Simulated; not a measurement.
# Ca6In4, LDA: a self-consistent calculation at fixed positions

Program: an electronic-structure code (development build), plane waves with its own PAW datasets. The system is an isolated atom, molecule or cluster in a periodic box.

## Input

Lengths are in Å, energies in eV and positions fractional. Keys for the starting density, mixing and convergence are left out.

```yaml
crystal:
  lattice:
    - [15.439402, 0.0, 0.0]
    - [0.0, 14.248857, 0.0]
    - [0.0, 0.0, 16.191278]
  atoms:
    - { symbol: Ca, position: [0.494725242, 0.565662123, 0.510029118] }
    - { symbol: Ca, position: [0.463991177, 0.34543544, 0.609977488] }
    - { symbol: In, position: [0.46851429, 0.340054371, 0.413392543] }
    - { symbol: In, position: [0.441515098, 0.533648581, 0.700740972] }
    - { symbol: Ca, position: [0.313832491, 0.659544716, 0.60005524] }
    - { symbol: In, position: [0.317993982, 0.659945629, 0.406522287] }
    - { symbol: Ca, position: [0.646316251, 0.452643873, 0.3673828] }
    - { symbol: In, position: [0.686167509, 0.467033351, 0.554928672] }
    - { symbol: Ca, position: [0.422215978, 0.507996474, 0.299259028] }
    - { symbol: Ca, position: [0.651264576, 0.656504861, 0.648857251] }
kpoints:
  mp_grid: { grid: [1, 1, 1], shift: [0.0, 0.0, 0.0] }
magnetization:
  spin_polarized: false
scf:
  occupations: { method: gaussian, width: 0.1614 }
  lower_state_search: "off"
hamiltonian:
  pseudopotentials: { kind: paw }
  xc: lda
basis:
  ecutwfc: 420
```

## Result

- Free energy: -32453.9718 eV per cell, -3245.3972 eV per atom (its zero depends on the PAW datasets)
- Energy extrapolated to zero smearing: -32453.7899 eV per cell
- Valence electrons: 112
- k-points at the start of the run: 1
- Spin: not polarised

Electrons near each atom are the smooth valence density's integral over a sphere (radii in Å: Ca 1.40, In 1.40). The spheres may overlap, only waves up to 11 Å⁻¹ are summed, and the values aren't ionic charges.

| Atom | Electrons |
|---|---|
| Ca 1 | 8.41 |
| Ca 2 | 8.35 |
| In 3 | 11.41 |
| In 4 | 11.42 |
| Ca 5 | 8.37 |
| In 6 | 11.38 |
| Ca 7 | 8.35 |
| In 8 | 11.40 |
| Ca 9 | 8.36 |
| Ca 10 | 8.32 |

Long-wave Fourier components of the smooth valence density, as its integral over the cell times exp(-iG·r), in electrons:

| h k l | d, Å | Re | Im |
|---|---|---|---|
| 0 0 1 | 16.191 | -77.8 | 6.56 |
| 1 0 0 | 15.439 | -77.5 | -7.33 |
| 0 1 0 | 14.249 | -82.0 | 9.67 |
| 1 0 1 | 11.174 | 46.3 | -1.64 |
| 1 0 -1 | 11.174 | 57.6 | 7.20 |
| 0 1 1 | 10.697 | 46.3 | -9.61 |
| 0 1 -1 | 10.697 | 64.0 | -0.81 |
| 1 1 0 | 10.471 | 70.1 | 1.57 |
| 1 -1 0 | 10.471 | 45.2 | -2.10 |
| 1 1 1 | 8.793 | -38.6 | -1.97 |
| 1 1 -1 | 8.793 | -56.8 | 3.54 |
| 1 -1 1 | 8.793 | -30.3 | 16.3 |
| 1 -1 -1 | 8.793 | -22.0 | -2.16 |
| 0 0 2 | 8.096 | 12.8 | -5.16 |

This state isn't known to be the ground state.
